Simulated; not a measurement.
# SrTl, HSE06: a self-consistent calculation at fixed positions

Program: an electronic-structure code (development build), plane waves with its own PAW datasets. The cell is a known structure type with other elements put in, at an estimated volume. It was generated, and needn't be a real material.

## Input

Lengths are in Å, energies in eV and positions fractional. Keys for the starting density, mixing and convergence are left out.

```yaml
crystal:
  lattice:
    - [4.01128, 0.0, 0.0]
    - [0.0, 4.01128, 0.0]
    - [0.0, 0.0, 4.01128]
  atoms:
    - { symbol: Sr, position: [0.0, 0.0, 0.0] }
    - { symbol: Tl, position: [0.5, 0.5, 0.5] }
kpoints:
  mp_grid: { grid: [3, 3, 3], shift: [0, 0, 0] }
magnetization:
  spin_polarized: false
scf:
  occupations: { method: fermi_dirac }
hamiltonian:
  pseudopotentials: { kind: paw }
  xc: hse06
basis:
  ecutwfc: 420
```

## Result

The hybrid ran on the mesh above. Its free energy and density were then corrected to a 5×5×5 mesh, by adding the change that a PBE run showed between the two meshes.

- Free energy: -14995.2147 eV per cell, -7497.6073 eV per atom (its zero depends on the PAW datasets)
- Valence electrons: 23
- k-points at the start of the run: 4
- Spin: not polarised

Electrons near each atom are the smooth valence density's integral over a sphere (radii in Å: Sr 1.40, Tl 1.40). The spheres may overlap, only waves up to 11 Å⁻¹ are summed, and the values aren't ionic charges.

| Atom | Electrons |
|---|---|
| Sr 1 | 8.02 |
| Tl 2 | 11.33 |

Long-wave Fourier components of the smooth valence density, as its integral over the cell times exp(-iG·r), in electrons:

| h k l | d, Å | Re | Im |
|---|---|---|---|
| 0 0 1 | 4.011 | -2.88 | 0.00 |
| 0 1 0 | 4.011 | -2.88 | 0.00 |
| 1 0 0 | 4.011 | -2.88 | 0.00 |
| 0 1 1 | 2.836 | 10.7 | 0.00 |
| 0 1 -1 | 2.836 | 10.7 | 0.00 |
| 1 0 1 | 2.836 | 10.7 | 0.00 |
| 1 0 -1 | 2.836 | 10.7 | 0.00 |
| 1 1 0 | 2.836 | 10.7 | 0.00 |
| 1 -1 0 | 2.836 | 10.7 | 0.00 |
| 1 1 1 | 2.316 | -1.61 | 0.00 |
| 1 1 -1 | 2.316 | -1.61 | 0.00 |
| 1 -1 1 | 2.316 | -1.61 | 0.00 |
| 1 -1 -1 | 2.316 | -1.61 | 0.00 |
| 0 0 2 | 2.006 | 6.17 | 0.00 |

This state isn't known to be the ground state.
